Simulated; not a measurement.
# Ca4Bi4Au4, a composed functional: a self-consistent calculation at fixed positions

Program: an electronic-structure code (development build), plane waves with its own PAW datasets. The cell is a known structure type with other elements put in, then strained and with its atoms displaced. It was generated, and needn't be a real material.

## Input

Lengths are in Å, energies in eV and positions fractional. Keys for the starting density, mixing and convergence are left out.

```yaml
crystal:
  lattice:
    - [7.954317, 0.008949, -0.012339]
    - [0.005329, 4.711823, -0.005685]
    - [-0.013436, -0.010395, 8.628367]
  atoms:
    - { symbol: Ca, position: [0.028224, 0.375887, 0.689967] }
    - { symbol: Ca, position: [0.514412, 0.774115, 0.170801] }
    - { symbol: Ca, position: [0.525976, 0.244976, 0.792606] }
    - { symbol: Ca, position: [0.017446, 0.769508, 0.270255] }
    - { symbol: Bi, position: [0.279049, 0.22668, 0.328143] }
    - { symbol: Bi, position: [0.254901, 0.752874, 0.868131] }
    - { symbol: Bi, position: [0.750106, 0.225176, 0.096417] }
    - { symbol: Bi, position: [0.77073, 0.79892, 0.652087] }
    - { symbol: Au, position: [0.149505, 0.246045, 0.061038] }
    - { symbol: Au, position: [0.348732, 0.780072, 0.599041] }
    - { symbol: Au, position: [0.66199, 0.24512, 0.441439] }
    - { symbol: Au, position: [0.849319, 0.78178, 0.936328] }
kpoints:
  mp_grid: { grid: [3, 4, 2], shift: [0.0, 0.5, 0.5] }
magnetization:
  spin_polarized: false
scf:
  occupations: { method: fermi_dirac }
  lower_state_search: "off"
hamiltonian:
  pseudopotentials: { kind: paw }
  xc: { exchange: r2scan, correlation: pbesol }
basis:
  ecutwfc: 500
```

## Result

- Free energy: -109718.4718 eV per cell, -9143.2060 eV per atom (its zero depends on the PAW datasets)
- Energy extrapolated to zero smearing: -109718.4537 eV per cell
- Valence electrons: 176
- k-points at the start of the run: 12
- Spin: not polarised

Electrons near each atom are the smooth valence density's integral over a sphere (radii in Å: Ca 1.40, Bi 1.40, Au 1.40). The spheres may overlap, only waves up to 11 Å⁻¹ are summed, and the values aren't ionic charges.

| Atom | Electrons |
|---|---|
| Ca 1 | 8.44 |
| Ca 2 | 8.42 |
| Ca 3 | 8.42 |
| Ca 4 | 8.37 |
| Bi 5 | 13.06 |
| Bi 6 | 13.14 |
| Bi 7 | 13.05 |
| Bi 8 | 13.09 |
| Au 9 | 17.95 |
| Au 10 | 17.92 |
| Au 11 | 17.74 |
| Au 12 | 18.02 |

Long-wave Fourier components of the smooth valence density, as the integral over the cell of the density times exp(-iG·r), in electrons:

| h k l | d, Å | Re | Im |
|---|---|---|---|
| 0 0 1 | 8.628 | 10.2 | 5.87 |
| 1 0 0 | 7.954 | 0.02 | 0.55 |
| 1 0 -1 | 5.857 | 26.0 | 0.10 |
| 1 0 1 | 5.839 | 21.7 | -0.98 |
| 0 1 0 | 4.712 | 10.9 | 1.18 |
| 0 0 2 | 4.314 | 8.19 | -9.76 |
| 0 1 -1 | 4.140 | 33.2 | 5.03 |
| 0 1 1 | 4.131 | -30.1 | -1.61 |
| 1 1 0 | 4.058 | -3.23 | 8.10 |
| 1 -1 0 | 4.050 | -6.89 | 0.18 |
| 2 0 0 | 3.977 | -33.6 | 0.26 |
| 1 0 -2 | 3.797 | 1.08 | 12.6 |
| 1 0 2 | 3.787 | 3.40 | 11.0 |
| 1 1 -1 | 3.677 | -9.44 | -0.44 |

This state isn't known to be the ground state.
